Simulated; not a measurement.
# I2Na4O, PBE: a self-consistent calculation at fixed positions

Program: an electronic-structure code (development build), plane waves with its own PAW datasets. The cell matches entry 7223668 of the Crystallography Open Database, at 1.010 times its volume per atom.

## Input

Lengths are in Å, energies in eV and positions fractional. Keys for the starting density, mixing and convergence are left out.

```yaml
crystal:
  lattice:
    - [0.0, 4.692727, 0.0]
    - [4.692727, 0.0, 0.0]
    - [2.346363, 2.346363, -8.036934]
  atoms:
    - { symbol: I, position: [0.357, 0.357, 0.286] }
    - { symbol: I, position: [0.643, 0.643, 0.714] }
    - { symbol: Na, position: [0.155, 0.155, 0.69] }
    - { symbol: Na, position: [0.845, 0.845, 0.31] }
    - { symbol: Na, position: [0.5, 0.0, 0.0] }
    - { symbol: Na, position: [0.0, 0.5, 0.0] }
    - { symbol: O, position: [0.0, 0.0, 0.0] }
kpoints:
  mp_grid: { grid: [4, 4, 3], shift: [0.5, 0.5, 0.0] }
magnetization:
  spin_polarized: false
scf:
  occupations: { method: fermi_dirac }
  lower_state_search: "off"
hamiltonian:
  pseudopotentials: { kind: paw }
  xc: pbe
basis:
  ecutwfc: 420
```

## Result

- Free energy: -21545.2023 eV per cell, -3077.8860 eV per atom (its zero depends on the PAW datasets)
- Energy extrapolated to zero smearing: -21545.2023 eV per cell
- Valence electrons: 76
- k-points at the start of the run: 16
- Spin: not polarised

Electrons near each atom are the smooth valence density's integral over a sphere (radii in Å: I 1.40, Na 1.40, O 0.95). The spheres may overlap, only waves up to 11 Å⁻¹ are summed, and the values aren't ionic charges.

| Atom | Electrons |
|---|---|
| I 1 | 15.15 |
| I 2 | 15.15 |
| Na 3 | 8.22 |
| Na 4 | 8.22 |
| Na 5 | 8.36 |
| Na 6 | 8.36 |
| O 7 | 5.54 |

Long-wave Fourier components of the smooth valence density, as its integral over the cell times exp(-iG·r), in electrons:

| h k l | d, Å | Re | Im |
|---|---|---|---|
| 0 0 1 | 8.037 | 9.72 | 0.00 |
| 0 1 0 | 4.505 | -2.34 | 0.00 |
| 0 1 1 | 4.505 | -2.34 | 0.00 |
| 1 0 1 | 4.505 | -2.34 | 0.00 |
| 1 0 0 | 4.505 | -2.34 | 0.00 |
| 0 0 2 | 4.019 | -13.0 | 0.00 |
| 0 1 2 | 3.530 | 12.2 | 0.00 |
| 1 0 2 | 3.530 | 12.2 | 0.00 |
| 0 1 -1 | 3.530 | 12.2 | 0.00 |
| 1 0 -1 | 3.530 | 12.2 | 0.00 |
| 1 -1 0 | 3.318 | 26.9 | 0.00 |
| 1 1 1 | 3.318 | 26.9 | 0.00 |
| 1 -1 1 | 3.067 | -18.3 | 0.00 |
| 1 -1 -1 | 3.067 | -18.3 | 0.00 |

This state isn't known to be the ground state.
